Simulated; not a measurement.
# Pt2Ag2As2Se4, r2SCAN: a self-consistent calculation at fixed positions

Program: an electronic-structure code (development build), plane waves with its own PAW datasets. The cell is a known structure type with other elements put in, at an estimated volume. It was generated, and needn't be a real material.

## Input

Lengths are in Å, energies in eV and positions fractional. Keys for the starting density, mixing and convergence are left out.

```yaml
crystal:
  lattice:
    - [4.008033, 0.0, 0.0]
    - [2.004016, -8.47065, 0.0]
    - [0.0, 0.0, -6.244677]
  atoms:
    - { symbol: Pt, position: [0.233, 0.64, 0.75] }
    - { symbol: Pt, position: [0.873, 0.36, 0.25] }
    - { symbol: Ag, position: [0.506, 0.092, 0.751] }
    - { symbol: Ag, position: [0.598, 0.908, 0.251] }
    - { symbol: As, position: [0.282, 0.54, 0.133] }
    - { symbol: As, position: [0.822, 0.46, 0.633] }
    - { symbol: Se, position: [0.466, 0.168, 0.35] }
    - { symbol: Se, position: [0.634, 0.832, 0.85] }
    - { symbol: Se, position: [0.166, 0.768, 0.35] }
    - { symbol: Se, position: [0.934, 0.232, 0.85] }
kpoints:
  mp_grid: { grid: [5, 2, 3], shift: [0.5, 0.5, 0.0] }
magnetization:
  spin_polarized: false
scf:
  occupations: { method: fermi_dirac }
  lower_state_search: "off"
hamiltonian:
  pseudopotentials: { kind: paw }
  xc: r2scan
basis:
  ecutwfc: 500
```

## Result

- Free energy: -71924.5399 eV per cell, -7192.4540 eV per atom (its zero depends on the PAW datasets)
- Energy extrapolated to zero smearing: -71924.4903 eV per cell
- Valence electrons: 168
- k-points at the start of the run: 15
- Spin: not polarised

Electrons near each atom are the smooth valence density's integral over a sphere (radii in Å: Pt 1.40, Ag 1.40, As 1.40, Se 1.40). The spheres may overlap, only waves up to 11 Å⁻¹ are summed, and the values aren't ionic charges.

| Atom | Electrons |
|---|---|
| Pt 1 | 16.91 |
| Pt 2 | 16.91 |
| Ag 3 | 18.45 |
| Ag 4 | 18.45 |
| As 5 | 14.06 |
| As 6 | 14.06 |
| Se 7 | 15.19 |
| Se 8 | 15.19 |
| Se 9 | 15.25 |
| Se 10 | 15.25 |

Long-wave Fourier components of the smooth valence density, as its integral over the cell times exp(-iG·r), in electrons:

| h k l | d, Å | Re | Im |
|---|---|---|---|
| 0 1 0 | 8.471 | -0.35 | 0.00 |
| 0 1 1 | 5.026 | 2.20 | 2.16 |
| 0 1 -1 | 5.026 | -2.20 | 2.16 |
| 0 2 0 | 4.235 | -10.4 | 0.00 |
| 1 0 0 | 3.900 | -16.4 | 5.43 |
| 1 1 0 | 3.900 | -16.4 | 5.43 |
| 0 2 1 | 3.505 | 29.6 | 1.59 |
| 0 2 -1 | 3.505 | -29.6 | 1.59 |
| 1 0 1 | 3.308 | -7.68 | 3.95 |
| 1 0 -1 | 3.308 | 8.39 | -0.63 |
| 1 1 1 | 3.308 | 7.68 | -3.95 |
| 1 1 -1 | 3.308 | -8.39 | 0.64 |
| 1 2 0 | 3.268 | -57.3 | 19.4 |
| 1 -1 0 | 3.268 | -57.3 | 19.4 |

This state isn't known to be the ground state.
